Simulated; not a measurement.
# P6Sr2, Hartree-Fock: a self-consistent calculation at fixed positions

Program: an electronic-structure code (development build), plane waves with its own PAW datasets. The cell is strained, with displaced atoms. It was generated, and needn't be a real material.

## Input

Lengths are in Å, energies in eV and positions fractional. Keys for the starting density, mixing and convergence are left out.

```yaml
crystal:
  lattice:
    - [4.502624, 3.580012, -0.05137]
    - [4.394196, -3.443152, 0.122623]
    - [2.149515, 0.158311, -5.135788]
  atoms:
    - { symbol: P, position: [0.003008, 0.010461, 0.689851] }
    - { symbol: P, position: [0.996123, 0.004257, 0.324067] }
    - { symbol: Sr, position: [0.317997, 0.375969, 0.831536] }
    - { symbol: Sr, position: [0.629508, 0.654518, 0.174278] }
    - { symbol: P, position: [0.386082, 0.902176, 0.648233] }
    - { symbol: P, position: [0.090971, 0.645849, 0.323475] }
    - { symbol: P, position: [0.598608, 0.124145, 0.291188] }
    - { symbol: P, position: [0.895244, 0.395503, 0.664912] }
kpoints:
  mp_grid: { grid: [2, 2, 3], shift: [0, 0, 0] }
magnetization:
  spin_polarized: false
scf:
  occupations: { method: fermi_dirac, width: 0.0535 }
hamiltonian:
  pseudopotentials: { kind: paw }
  xc: hf
basis:
  ecutwfc: 420
```

## Result

The hybrid ran on the mesh above. Its free energy and density were then corrected to a 4×4×4 mesh, by adding the change that a PBE run showed between the two meshes.

- Free energy: -11462.7072 eV per cell, -1432.8384 eV per atom (its zero depends on the PAW datasets)
- Valence electrons: 50
- k-points at the start of the run: 8
- Spin: not polarised

Electrons near each atom are the smooth valence density's integral over a sphere (radii in Å: P 1.39, Sr 1.40). The spheres may overlap, only waves up to 11 Å⁻¹ are summed, and the values aren't ionic charges.

| Atom | Electrons |
|---|---|
| P 1 | 5.29 |
| P 2 | 5.29 |
| Sr 3 | 8.05 |
| Sr 4 | 8.08 |
| P 5 | 5.02 |
| P 6 | 5.22 |
| P 7 | 4.84 |
| P 8 | 5.04 |

Long-wave Fourier components of the smooth valence density, as its integral over the cell times exp(-iG·r), in electrons:

| h k l | d, Å | Re | Im |
|---|---|---|---|
| 1 0 0 | 5.365 | -0.83 | -1.35 |
| 0 1 0 | 5.314 | -1.89 | 0.82 |
| 0 0 1 | 5.148 | -2.34 | -0.72 |
| 1 0 1 | 4.389 | 3.59 | 1.91 |
| 0 1 1 | 4.151 | 2.84 | -1.44 |
| 1 1 0 | 4.117 | 0.15 | -0.37 |
| 1 1 1 | 4.047 | -3.08 | 0.16 |
| 1 -1 0 | 3.507 | 5.56 | 1.54 |
| 0 1 -1 | 3.366 | -12.2 | 0.71 |
| 1 0 -1 | 3.279 | -11.9 | -1.74 |
| 1 -1 1 | 2.967 | 4.44 | 1.45 |
| 1 -1 -1 | 2.834 | 6.77 | 1.43 |
| 1 1 -1 | 2.748 | -0.76 | 1.44 |
| 2 1 1 | 2.736 | 4.32 | 0.91 |

This state isn't known to be the ground state.
